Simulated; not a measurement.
# Li6Ge2O8, r2SCAN: a self-consistent calculation at fixed positions

Program: an electronic-structure code (development build), plane waves with its own PAW datasets. The cell is a known structure type with other elements put in, at an estimated volume. It was generated, and needn't be a real material.

## Input

Lengths are in Å, energies in eV and positions fractional. Keys for the starting density, mixing and convergence are left out.

```yaml
crystal:
  lattice:
    - [6.151012, 0.0, 0.0]
    - [0.0, 5.270255, 0.0]
    - [0.0, 0.0, 4.883994]
  atoms:
    - { symbol: Li, position: [0.2481, 0.3277, 0.986] }
    - { symbol: Li, position: [0.2519, 0.6723, 0.486] }
    - { symbol: Li, position: [0.7519, 0.3277, 0.986] }
    - { symbol: Li, position: [0.7481, 0.6723, 0.486] }
    - { symbol: Li, position: [0.5, 0.8428, 0.9893] }
    - { symbol: Li, position: [0.0, 0.1572, 0.4893] }
    - { symbol: Ge, position: [0.0, 0.8243, 0.0] }
    - { symbol: Ge, position: [0.5, 0.1757, 0.5] }
    - { symbol: O, position: [0.20777, 0.68676, 0.8961] }
    - { symbol: O, position: [0.29223, 0.31324, 0.3961] }
    - { symbol: O, position: [0.79223, 0.68676, 0.8961] }
    - { symbol: O, position: [0.70777, 0.31324, 0.3961] }
    - { symbol: O, position: [0.0, 0.1052, 0.9004] }
    - { symbol: O, position: [0.5, 0.8948, 0.4004] }
    - { symbol: O, position: [0.5, 0.1814, 0.8172] }
    - { symbol: O, position: [0.0, 0.8186, 0.3172] }
kpoints:
  mp_grid: { grid: [3, 4, 4], shift: [0.0, 0.5, 0.5] }
magnetization:
  spin_polarized: false
scf:
  occupations: { method: fermi_dirac }
  lower_state_search: "off"
hamiltonian:
  pseudopotentials: { kind: paw }
  xc: r2scan
basis:
  ecutwfc: 500
```

## Result

- Free energy: -14386.8140 eV per cell, -899.1759 eV per atom (its zero depends on the PAW datasets)
- Energy extrapolated to zero smearing: -14386.5691 eV per cell
- Valence electrons: 94
- k-points at the start of the run: 8
- Spin: not polarised

Electrons near each atom are the smooth valence density's integral over a sphere (radii in Å: Li 1.40, Ge 1.40, O 0.95). The spheres may overlap, only waves up to 11 Å⁻¹ are summed, and the values aren't ionic charges.

| Atom | Electrons |
|---|---|
| Li 1 | 3.64 |
| Li 2 | 3.64 |
| Li 3 | 3.64 |
| Li 4 | 3.64 |
| Li 5 | 3.36 |
| Li 6 | 3.36 |
| Ge 7 | 18.40 |
| Ge 8 | 18.40 |
| O 9 | 5.95 |
| O 10 | 5.95 |
| O 11 | 5.95 |
| O 12 | 5.95 |
| O 13 | 5.95 |
| O 14 | 5.95 |
| O 15 | 5.98 |
| O 16 | 5.98 |

Long-wave Fourier components of the smooth valence density, as its integral over the cell times exp(-iG·r), in electrons:

| h k l | d, Å | Re | Im |
|---|---|---|---|
| 0 1 0 | 5.270 | 13.7 | 0.00 |
| 1 1 0 | 4.002 | 0.00 | 23.8 |
| 1 -1 0 | 4.002 | 0.00 | -23.8 |
| 1 0 1 | 3.825 | 25.6 | -0.36 |
| 1 0 -1 | 3.825 | 25.6 | 0.36 |
| 0 1 1 | 3.582 | 1.13 | 20.6 |
| 0 1 -1 | 3.582 | -1.13 | 20.6 |
| 1 1 1 | 3.096 | 9.43 | -0.57 |
| 1 1 -1 | 3.096 | 9.43 | 0.57 |
| 1 -1 1 | 3.096 | 9.43 | -0.57 |
| 1 -1 -1 | 3.096 | 9.43 | 0.57 |
| 2 0 0 | 3.075 | 17.9 | 0.00 |
| 2 1 0 | 2.656 | 29.1 | 0.00 |
| 2 -1 0 | 2.656 | 29.1 | 0.00 |

This state isn't known to be the ground state.
